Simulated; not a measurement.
# F6ZnGe, a composed functional: a self-consistent calculation at fixed positions

Program: an electronic-structure code (development build), plane waves with its own PAW datasets. The cell is a known structure type with other elements put in, then strained and with its atoms displaced. It was generated, and needn't be a real material.

## Input

Lengths are in Å, energies in eV and positions fractional. Keys for the starting density, mixing and convergence are left out.

```yaml
crystal:
  lattice:
    - [5.099159, -8.2e-05, 0.008679]
    - [-2.54965, 4.44203, -0.003312]
    - [-2.541883, 1.481759, 4.56243]
  atoms:
    - { symbol: F, position: [0.437552, 0.985027, 0.265016] }
    - { symbol: F, position: [0.013371, 0.203773, 0.236713] }
    - { symbol: F, position: [0.842793, 0.575504, 0.262845] }
    - { symbol: F, position: [0.617196, 0.042551, 0.747278] }
    - { symbol: F, position: [0.961541, 0.784865, 0.727879] }
    - { symbol: F, position: [0.185478, 0.387907, 0.754863] }
    - { symbol: Zn, position: [0.483808, 0.485272, 0.495321] }
    - { symbol: Ge, position: [0.022519, 0.008459, 0.012529] }
kpoints:
  mp_grid: { grid: [4, 4, 4], shift: [0.5, 0.5, 0.5] }
magnetization:
  spin_polarized: false
scf:
  occupations: { method: fermi_dirac }
  lower_state_search: "off"
hamiltonian:
  pseudopotentials: { kind: paw }
  xc: { exchange: r2scan, correlation: pbe }
basis:
  ecutwfc: 500
```

## Result

- Free energy: -12486.4615 eV per cell, -1560.8077 eV per atom (its zero depends on the PAW datasets)
- Energy extrapolated to zero smearing: -12486.4615 eV per cell
- Valence electrons: 68
- k-points at the start of the run: 32
- Spin: not polarised

Electrons near each atom are the smooth valence density's integral over a sphere (radii in Å: F 0.96, Zn 1.40, Ge 1.40). The spheres may overlap, only waves up to 11 Å⁻¹ are summed, and the values aren't ionic charges.

| Atom | Electrons |
|---|---|
| F 1 | 6.69 |
| F 2 | 6.70 |
| F 3 | 6.68 |
| F 4 | 6.71 |
| F 5 | 6.67 |
| F 6 | 6.74 |
| Zn 7 | 10.49 |
| Ge 8 | 13.47 |

Long-wave Fourier components of the smooth valence density, as its integral over the cell times exp(-iG·r), in electrons:

| h k l | d, Å | Re | Im |
|---|---|---|---|
| 0 0 1 | 4.566 | 0.03 | -1.09 |
| 0 1 0 | 4.225 | 6.48 | -3.54 |
| 1 0 0 | 4.212 | 9.15 | -0.19 |
| 1 -1 -1 | 4.205 | 7.37 | -1.20 |
| 0 1 1 | 3.728 | 16.0 | -1.76 |
| 1 -1 0 | 3.720 | 14.2 | 0.05 |
| 1 0 -1 | 3.710 | 17.1 | -0.62 |
| 1 0 1 | 2.712 | 18.5 | -1.51 |
| 0 1 -1 | 2.712 | 18.7 | -0.87 |
| 1 -1 -2 | 2.704 | 20.7 | 0.96 |
| 1 -2 -1 | 2.561 | 5.54 | 2.21 |
| 1 1 0 | 2.561 | 1.00 | 1.54 |
| 2 -1 -1 | 2.550 | 3.01 | 0.22 |
| 0 1 2 | 2.332 | -2.76 | -1.78 |

This state isn't known to be the ground state.
